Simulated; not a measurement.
# La2In2Pd4, r2SCAN: a self-consistent calculation at fixed positions

Program: an electronic-structure code (development build), plane waves with its own PAW datasets. The cell matches entry 2000487 of the Crystallography Open Database, at 1.011 times its volume per atom.

## Input

Lengths are in Å, energies in eV and positions fractional. Keys for the starting density, mixing and convergence are left out.

```yaml
crystal:
  lattice:
    - [2.330917, 4.037261, 0.0]
    - [-2.330917, 4.037261, 0.0]
    - [0.0, 0.0, 9.388909]
  atoms:
    - { symbol: La, position: [0.3333, 0.3334, 0.25] }
    - { symbol: La, position: [0.6666, 0.6667, 0.75] }
    - { symbol: In, position: [0.0, 0.0, 0.0] }
    - { symbol: In, position: [0.0, 0.0, 0.5] }
    - { symbol: Pd, position: [0.3333, 0.3334, 0.5773] }
    - { symbol: Pd, position: [0.6666, 0.6667, 0.0773] }
    - { symbol: Pd, position: [0.3333, 0.3334, 0.9227] }
    - { symbol: Pd, position: [0.6667, 0.6667, 0.4227] }
kpoints:
  mp_grid: { grid: [5, 5, 2], shift: [0.0, 0.0, 0.5] }
magnetization:
  spin_polarized: false
scf:
  occupations: { method: fermi_dirac }
  lower_state_search: "off"
hamiltonian:
  pseudopotentials: { kind: paw }
  xc: r2scan
basis:
  ecutwfc: 500
```

## Result

- Free energy: -51702.9633 eV per cell, -6462.8704 eV per atom (its zero depends on the PAW datasets)
- Energy extrapolated to zero smearing: -51702.9209 eV per cell
- Valence electrons: 120
- k-points at the start of the run: 25
- Spin: not polarised

Electrons near each atom are the smooth valence density's integral over a sphere (radii in Å: La 1.40, In 1.40, Pd 1.40). The spheres may overlap, only waves up to 11 Å⁻¹ are summed, and the values aren't ionic charges.

| Atom | Electrons |
|---|---|
| La 1 | 8.19 |
| La 2 | 8.19 |
| In 3 | 11.58 |
| In 4 | 11.58 |
| Pd 5 | 17.36 |
| Pd 6 | 17.36 |
| Pd 7 | 17.36 |
| Pd 8 | 17.36 |

Long-wave Fourier components of the smooth valence density, as its integral over the cell times exp(-iG·r), in electrons:

| h k l | d, Å | Re | Im |
|---|---|---|---|
| 0 0 2 | 4.694 | 40.3 | 0.00 |
| 0 1 0 | 4.037 | -15.4 | 0.01 |
| 1 0 0 | 4.037 | -15.4 | -0.01 |
| 1 1 0 | 4.037 | -15.4 | 0.00 |
| 0 1 1 | 3.709 | 12.5 | 0.00 |
| 0 1 -1 | 3.709 | -12.5 | 0.00 |
| 1 0 1 | 3.709 | 12.5 | 0.00 |
| 1 0 -1 | 3.709 | -12.5 | 0.00 |
| 1 1 1 | 3.709 | -12.5 | 0.00 |
| 1 1 -1 | 3.709 | 12.5 | -0.01 |
| 0 1 2 | 3.061 | 6.12 | 0.00 |
| 0 1 -2 | 3.061 | 6.12 | 0.00 |
| 1 0 2 | 3.061 | 6.12 | 0.00 |
| 1 0 -2 | 3.061 | 6.13 | -0.01 |

This state isn't known to be the ground state.
